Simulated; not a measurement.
# F6PK, HSE06: a self-consistent calculation at fixed positions

Program: an electronic-structure code (development build), plane waves with its own PAW datasets. The cell is a known structure type with other elements put in, at an estimated volume. It was generated, and needn't be a real material.

## Input

Lengths are in Å, energies in eV and positions fractional. Keys for the starting density, mixing and convergence are left out.

```yaml
crystal:
  lattice:
    - [3.658855, 2.112441, 2.400422]
    - [-3.658855, 2.112441, 2.400422]
    - [0.0, -4.224882, 2.400422]
  atoms:
    - { symbol: F, position: [0.269, 0.269, 0.918] }
    - { symbol: F, position: [0.918, 0.269, 0.269] }
    - { symbol: F, position: [0.269, 0.918, 0.269] }
    - { symbol: F, position: [0.731, 0.731, 0.082] }
    - { symbol: F, position: [0.082, 0.731, 0.731] }
    - { symbol: F, position: [0.731, 0.082, 0.731] }
    - { symbol: P, position: [0.0, 0.0, 0.0] }
    - { symbol: K, position: [0.5, 0.5, 0.5] }
kpoints:
  mp_grid: { grid: [2, 2, 2], shift: [0, 0, 0] }
magnetization:
  spin_polarized: false
scf:
  occupations: { method: fermi_dirac, width: 0.0334 }
hamiltonian:
  pseudopotentials: { kind: paw }
  xc: hse06
basis:
  ecutwfc: 420
```

## Result

The hybrid ran on the mesh above. Its free energy and density were then corrected to a 4×4×4 mesh, by adding the change that a PBE run showed between the two meshes.

- Free energy: -7145.7094 eV per cell, -893.2137 eV per atom (its zero depends on the PAW datasets)
- Valence electrons: 56
- k-points at the start of the run: 4
- Spin: not polarised

Electrons near each atom are the smooth valence density's integral over a sphere (radii in Å: F 0.96, P 1.39, K 1.40). The spheres may overlap, only waves up to 11 Å⁻¹ are summed, and the values aren't ionic charges.

| Atom | Electrons |
|---|---|
| F 1 | 6.68 |
| F 2 | 6.68 |
| F 3 | 6.68 |
| F 4 | 6.68 |
| F 5 | 6.68 |
| F 6 | 6.68 |
| P 7 | 5.82 |
| K 8 | 7.83 |

Long-wave Fourier components of the smooth valence density, as its integral over the cell times exp(-iG·r), in electrons:

| h k l | d, Å | Re | Im |
|---|---|---|---|
| 0 1 0 | 4.757 | 4.04 | 0.00 |
| 1 0 0 | 4.757 | 4.04 | 0.00 |
| 0 0 1 | 4.757 | 4.04 | 0.00 |
| 1 -1 0 | 3.659 | 5.61 | 0.00 |
| 0 1 -1 | 3.659 | 5.61 | 0.00 |
| 1 0 -1 | 3.659 | 5.61 | 0.00 |
| 0 1 1 | 3.131 | 4.42 | 0.00 |
| 1 0 1 | 3.131 | 4.42 | 0.00 |
| 1 1 0 | 3.131 | 4.42 | 0.00 |
| 1 1 -1 | 2.900 | 7.01 | 0.00 |
| 1 -1 1 | 2.900 | 7.01 | 0.00 |
| 1 -1 -1 | 2.900 | 7.01 | 0.00 |
| 1 1 1 | 2.400 | -30.5 | 0.00 |
| 0 2 0 | 2.379 | -8.86 | 0.00 |

This state isn't known to be the ground state.
